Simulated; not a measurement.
# Cr2O2Br2, PBE +U: a self-consistent calculation at fixed positions

Program: an electronic-structure code (development build), plane waves with its own PAW datasets. The cell is strained, with displaced atoms. It was generated, and needn't be a real material.

## Input

Lengths are in Å, energies in eV and positions fractional. Keys for the starting density, mixing and convergence are left out.

```yaml
crystal:
  lattice:
    - [3.881774, -0.000916, -0.029508]
    - [-0.000766, 3.216286, -0.021566]
    - [-0.06386, -0.055783, 8.557333]
  atoms:
    - { symbol: Cr, position: [0.25885, 0.259218, 0.099862] }
    - { symbol: Cr, position: [0.753478, 0.755744, 0.89921] }
    - { symbol: O, position: [0.256812, 0.751706, 0.962761] }
    - { symbol: O, position: [0.769938, 0.267783, 0.030929] }
    - { symbol: Br, position: [0.239321, 0.757258, 0.324064] }
    - { symbol: Br, position: [0.763031, 0.259026, 0.682391] }
kpoints:
  mp_grid: { grid: [5, 6, 2], shift: [0.0, 0.0, 0.0] }
magnetization:
  spin_polarized: true
scf:
  occupations: { method: fermi_dirac, width: 0.0468 }
hamiltonian:
  pseudopotentials: { kind: paw }
  xc: pbe
  hubbard:
    projectors: all-electron-ortho-atomic
    sites: [{ species: Cr, l: d, u_eff: 1.27 }]
basis:
  ecutwfc: 420
```

## Result

- Free energy: -13458.4279 eV per cell, -2243.0713 eV per atom (its zero depends on the PAW datasets)
- Energy extrapolated to zero smearing: -13458.4279 eV per cell
- Valence electrons: 54
- k-points at the start of the run: 32
- Spin: collinear
- Total spin moment of the cell: about 6.0 μB

Electrons near each atom are the smooth valence density's integral over a sphere (radii in Å: Cr 1.40, O 0.95, Br 1.40). The spheres may overlap, only waves up to 11 Å⁻¹ are summed, and the values aren't ionic charges. The spin moments are the program's own, from other spheres that don't overlap.

| Atom | Electrons | Spin moment, μB |
|---|---|---|
| Cr 1 | 13.71 | 2.45 |
| Cr 2 | 13.85 | 2.39 |
| O 3 | 5.75 | -0.02 |
| O 4 | 5.77 | -0.02 |
| Br 5 | 6.14 | -0.02 |
| Br 6 | 6.17 | -0.01 |

Long-wave Fourier components of the smooth valence density, as its integral over the cell times exp(-iG·r), in electrons:

| h k l | d, Å | Re | Im |
|---|---|---|---|
| 0 0 1 | 8.556 | 27.1 | 0.40 |
| 0 0 2 | 4.278 | 10.4 | 0.67 |
| 1 0 0 | 3.881 | 0.67 | -0.02 |
| 1 0 -1 | 3.555 | 16.5 | -0.23 |
| 1 0 1 | 3.515 | -16.6 | 0.47 |
| 0 1 0 | 3.216 | -0.73 | 0.04 |
| 0 1 -1 | 3.024 | 7.00 | -0.49 |
| 0 1 1 | 2.997 | -8.22 | 0.22 |
| 1 0 -2 | 2.896 | 9.64 | -0.49 |
| 1 0 2 | 2.853 | -9.69 | 0.21 |
| 0 0 3 | 2.852 | 6.31 | 0.05 |
| 0 1 -2 | 2.587 | 22.0 | -1.18 |
| 0 1 2 | 2.554 | -22.6 | 1.01 |
| 1 -1 0 | 2.477 | 4.86 | 0.16 |

This state isn't known to be the ground state.
